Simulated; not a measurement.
# Co2B2Nb2, PBE: a self-consistent calculation at fixed positions

Program: an electronic-structure code (development build), plane waves with its own PAW datasets. The cell is a known structure type with other elements put in, at an estimated volume. It was generated, and needn't be a real material.

## Input

Lengths are in Å, energies in eV and positions fractional. Keys for the starting density, mixing and convergence are left out.

```yaml
crystal:
  lattice:
    - [3.253992, 0.0, 0.0]
    - [1.626996, -6.696174, 0.0]
    - [0.0, 0.0, -3.101648]
  atoms:
    - { symbol: Co, position: [0.293, 0.414, 0.75] }
    - { symbol: Co, position: [0.707, 0.586, 0.25] }
    - { symbol: B, position: [0.46, 0.08, 0.75] }
    - { symbol: B, position: [0.54, 0.92, 0.25] }
    - { symbol: Nb, position: [0.099, 0.802, 0.75] }
    - { symbol: Nb, position: [0.901, 0.198, 0.25] }
kpoints:
  mp_grid: { grid: [6, 3, 6], shift: [0.0, 0.0, 0.5] }
magnetization:
  spin_polarized: false
scf:
  occupations: { method: fermi_dirac }
  lower_state_search: "off"
hamiltonian:
  pseudopotentials: { kind: paw }
  xc: pbe
basis:
  ecutwfc: 420
```

## Result

- Free energy: -19671.4680 eV per cell, -3278.5780 eV per atom (its zero depends on the PAW datasets)
- Energy extrapolated to zero smearing: -19671.3714 eV per cell
- Valence electrons: 66
- k-points at the start of the run: 30
- Spin: not polarised

Electrons near each atom are the smooth valence density's integral over a sphere (radii in Å: Co 1.39, B 1.15, Nb 1.40). The spheres may overlap, only waves up to 11 Å⁻¹ are summed, and the values aren't ionic charges.

| Atom | Electrons |
|---|---|
| Co 1 | 17.00 |
| Co 2 | 17.00 |
| B 3 | 3.21 |
| B 4 | 3.21 |
| Nb 5 | 11.65 |
| Nb 6 | 11.65 |

Long-wave Fourier components of the smooth valence density, as the integral over the cell of the density times exp(-iG·r), in electrons:

| h k l | d, Å | Re | Im |
|---|---|---|---|
| 0 1 0 | 6.696 | -15.6 | 0.00 |
| 0 2 0 | 3.348 | 2.18 | 0.00 |
| 1 0 0 | 3.162 | 1.84 | 0.00 |
| 1 1 0 | 3.162 | 1.84 | 0.00 |
| 0 1 1 | 2.814 | 1.91 | 0.00 |
| 0 1 -1 | 2.814 | -1.91 | 0.00 |
| 1 2 0 | 2.630 | 12.0 | 0.00 |
| 1 -1 0 | 2.630 | 12.0 | 0.00 |
| 0 2 1 | 2.275 | -23.0 | 0.00 |
| 0 2 -1 | 2.275 | 23.0 | 0.00 |
| 0 3 0 | 2.232 | -6.31 | 0.00 |
| 1 0 1 | 2.214 | 25.5 | 0.00 |
| 1 0 -1 | 2.214 | -25.5 | 0.00 |
| 1 1 1 | 2.214 | -25.5 | 0.00 |

This state isn't known to be the ground state. Spin polarisation was switched off, and a magnetic state may lie much lower.
